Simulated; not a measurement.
# Hg4O4, revPBE: a self-consistent calculation at fixed positions

Program: an electronic-structure code (development build), plane waves with its own PAW datasets. The cell is strained, with displaced atoms. It was generated, and needn't be a real material.

## Input

Lengths are in Å, energies in eV and positions fractional. Keys for the starting density, mixing and convergence are left out.

```yaml
crystal:
  lattice:
    - [6.43061, -0.029382, -0.028077]
    - [-0.024529, 5.412068, -0.018709]
    - [-0.014953, -0.011935, 3.426885]
  atoms:
    - { symbol: Hg, position: [0.109168, 0.25019, 0.238649] }
    - { symbol: Hg, position: [0.363795, 0.745304, 0.779252] }
    - { symbol: Hg, position: [0.599571, 0.259419, 0.294944] }
    - { symbol: Hg, position: [0.90259, 0.712672, 0.776319] }
    - { symbol: O, position: [0.350359, 0.242485, 0.61779] }
    - { symbol: O, position: [0.143461, 0.779057, 0.076715] }
    - { symbol: O, position: [0.868451, 0.258797, 0.916181] }
    - { symbol: O, position: [0.650302, 0.753101, 0.406738] }
kpoints:
  mp_grid: { grid: [3, 4, 5], shift: [0.5, 0.5, 0.5] }
magnetization:
  spin_polarized: false
scf:
  occupations: { method: fermi_dirac, width: 0.0736 }
  lower_state_search: "off"
hamiltonian:
  pseudopotentials: { kind: paw }
  xc: revpbe
basis:
  ecutwfc: 420
```

## Result

- Free energy: -57559.8140 eV per cell, -7194.9768 eV per atom (its zero depends on the PAW datasets)
- Energy extrapolated to zero smearing: -57559.8140 eV per cell
- Valence electrons: 104
- k-points at the start of the run: 30
- Spin: not polarised

Electrons near each atom are the smooth valence density's integral over a sphere (radii in Å: Hg 1.40, O 0.95). The spheres may overlap, only waves up to 11 Å⁻¹ are summed, and the values aren't ionic charges.

| Atom | Electrons |
|---|---|
| Hg 1 | 18.94 |
| Hg 2 | 19.06 |
| Hg 3 | 18.70 |
| Hg 4 | 18.92 |
| O 5 | 5.67 |
| O 6 | 5.91 |
| O 7 | 5.66 |
| O 8 | 5.54 |

Long-wave Fourier components of the smooth valence density, as its integral over the cell times exp(-iG·r), in electrons:

| h k l | d, Å | Re | Im |
|---|---|---|---|
| 1 0 0 | 6.430 | 2.91 | -4.26 |
| 0 1 0 | 5.412 | -4.40 | -0.51 |
| 1 -1 0 | 4.159 | -3.37 | -5.62 |
| 1 1 0 | 4.122 | -0.06 | -0.91 |
| 0 0 1 | 3.427 | 2.74 | 0.92 |
| 2 0 0 | 3.215 | 5.04 | 0.12 |
| 1 0 -1 | 3.035 | 10.4 | -5.86 |
| 1 0 1 | 3.013 | 15.3 | -1.70 |
| 0 1 -1 | 2.904 | 37.6 | 9.06 |
| 0 1 1 | 2.886 | -37.5 | 3.46 |
| 2 -1 0 | 2.775 | 27.0 | 1.29 |
| 2 1 0 | 2.753 | -29.5 | -7.41 |
| 0 2 0 | 2.706 | -60.1 | -2.72 |
| 1 1 -1 | 2.649 | 9.66 | -3.51 |

This state isn't known to be the ground state.
